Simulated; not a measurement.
# Br2N2Hf2, PBE: a self-consistent calculation at fixed positions

Program: an electronic-structure code (development build), plane waves with its own PAW datasets. The cell matches entry 1532008 of the Crystallography Open Database, at 1.046 times its volume per atom.

## Input

Lengths are in Å, energies in eV and positions fractional. Keys for the starting density, mixing and convergence are left out.

```yaml
crystal:
  lattice:
    - [4.17854, 0.0, 0.0]
    - [0.0, 3.614567, 0.0]
    - [0.0, 0.0, 8.774274]
  atoms:
    - { symbol: Br, position: [0.25, 0.25, 0.3393] }
    - { symbol: Br, position: [0.75, 0.75, 0.6607] }
    - { symbol: "N", position: [0.25, 0.25, 0.959] }
    - { symbol: "N", position: [0.75, 0.75, 0.041] }
    - { symbol: Hf, position: [0.25, 0.75, 0.1] }
    - { symbol: Hf, position: [0.75, 0.25, 0.9] }
kpoints:
  mp_grid: { grid: [4, 5, 2], shift: [0.0, 0.0, 0.0] }
magnetization:
  spin_polarized: false
scf:
  occupations: { method: fermi_dirac }
  lower_state_search: "off"
hamiltonian:
  pseudopotentials: { kind: paw }
  xc: pbe
basis:
  ecutwfc: 420
```

## Result

- Free energy: -37786.9307 eV per cell, -6297.8218 eV per atom (its zero depends on the PAW datasets)
- Energy extrapolated to zero smearing: -37786.9307 eV per cell
- Valence electrons: 76
- k-points at the start of the run: 18
- Spin: not polarised

Electrons near each atom are the smooth valence density's integral over a sphere (radii in Å: Br 1.40, N 1.02, Hf 1.40). The spheres may overlap, only waves up to 11 Å⁻¹ are summed, and the values aren't ionic charges.

| Atom | Electrons |
|---|---|
| Br 1 | 6.11 |
| Br 2 | 6.11 |
| N 3 | 5.01 |
| N 4 | 5.01 |
| Hf 5 | 24.12 |
| Hf 6 | 24.12 |

Long-wave Fourier components of the smooth valence density, as its integral over the cell times exp(-iG·r), in electrons:

| h k l | d, Å | Re | Im |
|---|---|---|---|
| 0 0 1 | 8.774 | 42.1 | 0.00 |
| 0 0 2 | 4.387 | 16.5 | 0.00 |
| 1 0 1 | 3.773 | -27.7 | 0.00 |
| 1 0 -1 | 3.773 | 27.7 | 0.00 |
| 0 1 1 | 3.342 | 17.7 | 0.00 |
| 0 1 -1 | 3.342 | -17.7 | 0.00 |
| 1 0 2 | 3.026 | -24.5 | 0.00 |
| 1 0 -2 | 3.026 | 24.5 | 0.00 |
| 0 1 2 | 2.790 | 39.1 | 0.00 |
| 0 1 -2 | 2.790 | -39.1 | 0.00 |
| 1 1 0 | 2.734 | 21.3 | 0.00 |
| 1 -1 0 | 2.734 | -21.3 | 0.00 |
| 1 1 1 | 2.610 | 21.6 | 0.00 |
| 1 1 -1 | 2.610 | 21.6 | 0.00 |

This state isn't known to be the ground state.
